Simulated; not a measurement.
# Bi2Ag2Eu2, PBE: a self-consistent calculation at fixed positions

Program: an electronic-structure code (development build), plane waves with its own PAW datasets. The cell is strained, with displaced atoms. It was generated, and needn't be a real material.

## Input

Lengths are in Å, energies in eV and positions fractional. Keys for the starting density, mixing and convergence are left out.

```yaml
crystal:
  lattice:
    - [4.779558, -0.068473, -0.106121]
    - [-2.449079, 4.239901, 0.093499]
    - [-0.1771, 0.077926, 8.063817]
  atoms:
    - { symbol: Bi, position: [0.325075, 0.656176, 0.271511] }
    - { symbol: Bi, position: [0.677831, 0.343662, 0.71762] }
    - { symbol: Ag, position: [0.268521, 0.648016, 0.737214] }
    - { symbol: Ag, position: [0.640815, 0.302542, 0.275935] }
    - { symbol: Eu, position: [0.0037, 0.021525, 0.011912], spin: -0.11 }
    - { symbol: Eu, position: [0.053687, 0.984797, 0.503137], spin: 0.11 }
kpoints:
  mp_grid: { grid: [5, 4, 3], shift: [0.0, 0.5, 0.0] }
magnetization:
  spin_polarized: true
scf:
  occupations: { method: fermi_dirac }
  lower_state_search: "off"
hamiltonian:
  pseudopotentials: { kind: paw }
  xc: pbe
basis:
  ecutwfc: 420
```

## Result

- Free energy: -57509.5564 eV per cell, -9584.9261 eV per atom (its zero depends on the PAW datasets)
- Valence electrons: 102
- Spin: collinear
- Total spin moment of the cell: about -14.0 μB

Electrons near each atom are the smooth valence density's integral over a sphere (radii in Å: Bi 1.40, Ag 1.40, Eu 1.40). The spheres may overlap, only waves up to 11 Å⁻¹ are summed, and the values aren't ionic charges. The spin moments are the program's own, from other spheres that don't overlap.

| Atom | Electrons | Spin moment, μB |
|---|---|---|
| Bi 1 | 13.04 | 0.03 |
| Bi 2 | 13.12 | 0.02 |
| Ag 3 | 18.25 | 0.00 |
| Ag 4 | 18.16 | 0.00 |
| Eu 5 | 14.75 | -6.86 |
| Eu 6 | 14.88 | -6.72 |

Long-wave Fourier components of the smooth valence density, as its integral over the cell times exp(-iG·r), in electrons:

| h k l | d, Å | Re | Im |
|---|---|---|---|
| 0 0 1 | 8.057 | -8.97 | -0.82 |
| 0 1 0 | 4.204 | -1.44 | -2.70 |
| 1 -1 0 | 4.202 | -6.29 | -6.22 |
| 1 0 0 | 4.103 | 2.92 | -7.57 |
| 0 0 2 | 4.028 | -24.4 | -1.22 |
| 1 -1 -1 | 3.801 | 9.76 | 11.7 |
| 0 1 1 | 3.755 | -6.02 | -5.36 |
| 1 0 -1 | 3.700 | -4.55 | -4.63 |
| 0 1 -1 | 3.699 | 12.3 | 3.72 |
| 1 -1 1 | 3.655 | -0.61 | 4.08 |
| 1 0 1 | 3.615 | 11.8 | 9.05 |
| 1 -1 -2 | 2.980 | 40.6 | 0.16 |
| 0 1 2 | 2.936 | 38.9 | -0.64 |
| 1 0 -2 | 2.917 | 34.2 | 3.59 |

This state isn't known to be the ground state.
